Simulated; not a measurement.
# Bi4Fe4Rh12, PBE: a self-consistent calculation at fixed positions

Program: an electronic-structure code (development build), plane waves with its own PAW datasets. The cell is disordered. It was generated, and needn't be a real material.

## Input

Lengths are in Å, energies in eV and positions fractional. Keys for the starting density, mixing and convergence are left out.

```yaml
crystal:
  lattice:
    - [5.91701, 0.053855, -0.026297]
    - [1.773619, 6.834312, -0.50742]
    - [-0.514126, 0.665345, 7.792719]
  atoms:
    - { symbol: Bi, position: [0.741879, 0.541823, 0.384255] }
    - { symbol: Bi, position: [0.401228, 0.364334, 0.695732] }
    - { symbol: Bi, position: [0.438262, 0.915062, 0.325789] }
    - { symbol: Bi, position: [0.183713, 0.93173, 0.036547] }
    - { symbol: Fe, position: [0.147616, 0.052939, 0.570652] }
    - { symbol: Fe, position: [0.508888, 0.250963, 0.191846] }
    - { symbol: Fe, position: [0.943841, 0.568262, 0.116274] }
    - { symbol: Fe, position: [0.304249, 0.575525, 0.954751] }
    - { symbol: Rh, position: [0.13098, 0.289169, 0.936322] }
    - { symbol: Rh, position: [0.98488, 0.792008, 0.438401] }
    - { symbol: Rh, position: [0.147585, 0.303734, 0.349063] }
    - { symbol: Rh, position: [0.447726, 0.015133, 0.815729] }
    - { symbol: Rh, position: [0.669922, 0.063607, 0.55933] }
    - { symbol: Rh, position: [0.671502, 0.656815, 0.857009] }
    - { symbol: Rh, position: [0.735252, 0.205641, 0.932358] }
    - { symbol: Rh, position: [0.314254, 0.591808, 0.272299] }
    - { symbol: Rh, position: [0.854245, 0.347544, 0.666513] }
    - { symbol: Rh, position: [0.397261, 0.708993, 0.586659] }
    - { symbol: Rh, position: [0.786181, 0.927163, 0.148713] }
    - { symbol: Rh, position: [0.997583, 0.802869, 0.764724] }
kpoints:
  mp_grid: { grid: [3, 3, 3], shift: [0.5, 0.5, 0.0] }
magnetization:
  spin_polarized: false
scf:
  occupations: { method: methfessel_paxton, width: 0.1432 }
  lower_state_search: "off"
hamiltonian:
  pseudopotentials: { kind: paw }
  xc: pbe
basis:
  ecutwfc: 420
```

## Result

- Free energy: -144326.7171 eV per cell, -7216.3359 eV per atom (its zero depends on the PAW datasets)
- Energy extrapolated to zero smearing: -144326.7170 eV per cell
- Valence electrons: 328
- k-points at the start of the run: 14
- Spin: not polarised

Electrons near each atom are the smooth valence density's integral over a sphere (radii in Å: Bi 1.40, Fe 1.40, Rh 1.40). The spheres may overlap, only waves up to 11 Å⁻¹ are summed, and the values aren't ionic charges.

| Atom | Electrons |
|---|---|
| Bi 1 | 13.32 |
| Bi 2 | 13.25 |
| Bi 3 | 13.40 |
| Bi 4 | 13.32 |
| Fe 5 | 15.93 |
| Fe 6 | 15.69 |
| Fe 7 | 15.92 |
| Fe 8 | 15.99 |
| Rh 9 | 16.52 |
| Rh 10 | 16.59 |
| Rh 11 | 16.34 |
| Rh 12 | 16.61 |
| Rh 13 | 16.45 |
| Rh 14 | 16.32 |
| Rh 15 | 16.44 |
| Rh 16 | 16.70 |
| Rh 17 | 16.50 |
| Rh 18 | 16.64 |
| Rh 19 | 16.50 |
| Rh 20 | 16.31 |

Long-wave Fourier components of the smooth valence density, as its integral over the cell times exp(-iG·r), in electrons:

| h k l | d, Å | Re | Im |
|---|---|---|---|
| 0 0 1 | 7.819 | 3.74 | 10.9 |
| 0 1 0 | 6.836 | 2.68 | 6.89 |
| 1 0 0 | 5.700 | -0.23 | -11.5 |
| 0 1 1 | 5.179 | -2.52 | 3.41 |
| 0 1 -1 | 5.114 | -20.9 | -19.2 |
| 1 1 0 | 5.074 | -2.25 | 14.0 |
| 1 0 -1 | 4.768 | 9.04 | 5.33 |
| 1 0 1 | 4.460 | -6.34 | -2.00 |
| 1 1 -1 | 4.363 | -28.1 | -0.11 |
| 1 1 1 | 4.157 | 12.1 | 31.9 |
| 0 0 2 | 3.909 | -1.31 | 6.92 |
| 1 -1 0 | 3.907 | -8.41 | -0.57 |
| 1 -1 -1 | 3.575 | -7.80 | 5.45 |
| 1 -1 1 | 3.420 | -0.89 | 2.81 |

This state isn't known to be the ground state.
